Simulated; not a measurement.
# O6CuSr2Mo, a composed functional: a self-consistent calculation at fixed positions

Program: an electronic-structure code (development build), plane waves with its own PAW datasets. The cell is a known structure type with other elements put in, at an estimated volume. It was generated, and needn't be a real material.

## Input

Lengths are in Å, energies in eV and positions fractional. Keys for the starting density, mixing and convergence are left out.

```yaml
crystal:
  lattice:
    - [0.0, 4.00240318, 4.00240318]
    - [4.00240318, 0.0, 4.00240318]
    - [4.00240318, 4.00240318, 0.0]
  atoms:
    - { symbol: O, position: [0.75, 0.25, 0.25] }
    - { symbol: O, position: [0.25, 0.75, 0.25] }
    - { symbol: O, position: [0.25, 0.75, 0.75] }
    - { symbol: O, position: [0.75, 0.25, 0.75] }
    - { symbol: O, position: [0.25, 0.25, 0.75] }
    - { symbol: O, position: [0.75, 0.75, 0.25] }
    - { symbol: Cu, position: [0.5, 0.5, 0.5] }
    - { symbol: Sr, position: [0.25, 0.25, 0.25] }
    - { symbol: Sr, position: [0.75, 0.75, 0.75] }
    - { symbol: Mo, position: [0.0, 0.0, 0.0] }
kpoints:
  mp_grid: { grid: [4, 4, 4], shift: [0.0, 0.0, 0.0] }
magnetization:
  spin_polarized: false
scf:
  occupations: { method: fermi_dirac }
  lower_state_search: "off"
hamiltonian:
  pseudopotentials: { kind: paw }
  xc:
    exchange: { pbe: { weight: 1.0, kappa: 1.037, mu: 0.1035 } }
    correlation: pbe
basis:
  ecutwfc: 420
```

## Result

- Free energy: -21750.1684 eV per cell, -2175.0168 eV per atom (its zero depends on the PAW datasets)
- Energy extrapolated to zero smearing: -21750.1158 eV per cell
- Valence electrons: 89
- k-points at the start of the run: 8
- Spin: not polarised

Electrons near each atom are the smooth valence density's integral over a sphere (radii in Å: O 0.95, Cu 1.40, Sr 1.40, Mo 1.40). The spheres may overlap, only waves up to 11 Å⁻¹ are summed, and the values aren't ionic charges.

| Atom | Electrons |
|---|---|
| O 1 | 5.63 |
| O 2 | 5.63 |
| O 3 | 5.63 |
| O 4 | 5.63 |
| O 5 | 5.63 |
| O 6 | 5.63 |
| Cu 7 | 19.21 |
| Sr 8 | 7.96 |
| Sr 9 | 7.96 |
| Mo 10 | 13.12 |

Long-wave Fourier components of the smooth valence density, as its integral over the cell times exp(-iG·r), in electrons:

| h k l | d, Å | Re | Im |
|---|---|---|---|
| 0 0 1 | 4.622 | -6.29 | 0.00 |
| 0 1 0 | 4.622 | -6.29 | 0.00 |
| 1 0 0 | 4.622 | -6.29 | 0.00 |
| 1 1 1 | 4.622 | -6.29 | 0.00 |
| 0 1 1 | 4.002 | 23.5 | 0.00 |
| 1 0 1 | 4.002 | 23.5 | 0.00 |
| 1 1 0 | 4.002 | 23.5 | 0.00 |
| 0 1 -1 | 2.830 | 21.1 | 0.00 |
| 1 0 -1 | 2.830 | 21.1 | 0.00 |
| 1 1 2 | 2.830 | 21.1 | 0.00 |
| 1 2 1 | 2.830 | 21.1 | 0.00 |
| 1 -1 0 | 2.830 | 21.1 | 0.00 |
| 2 1 1 | 2.830 | 21.1 | 0.00 |
| 0 1 2 | 2.413 | -7.15 | 0.00 |

This state isn't known to be the ground state.
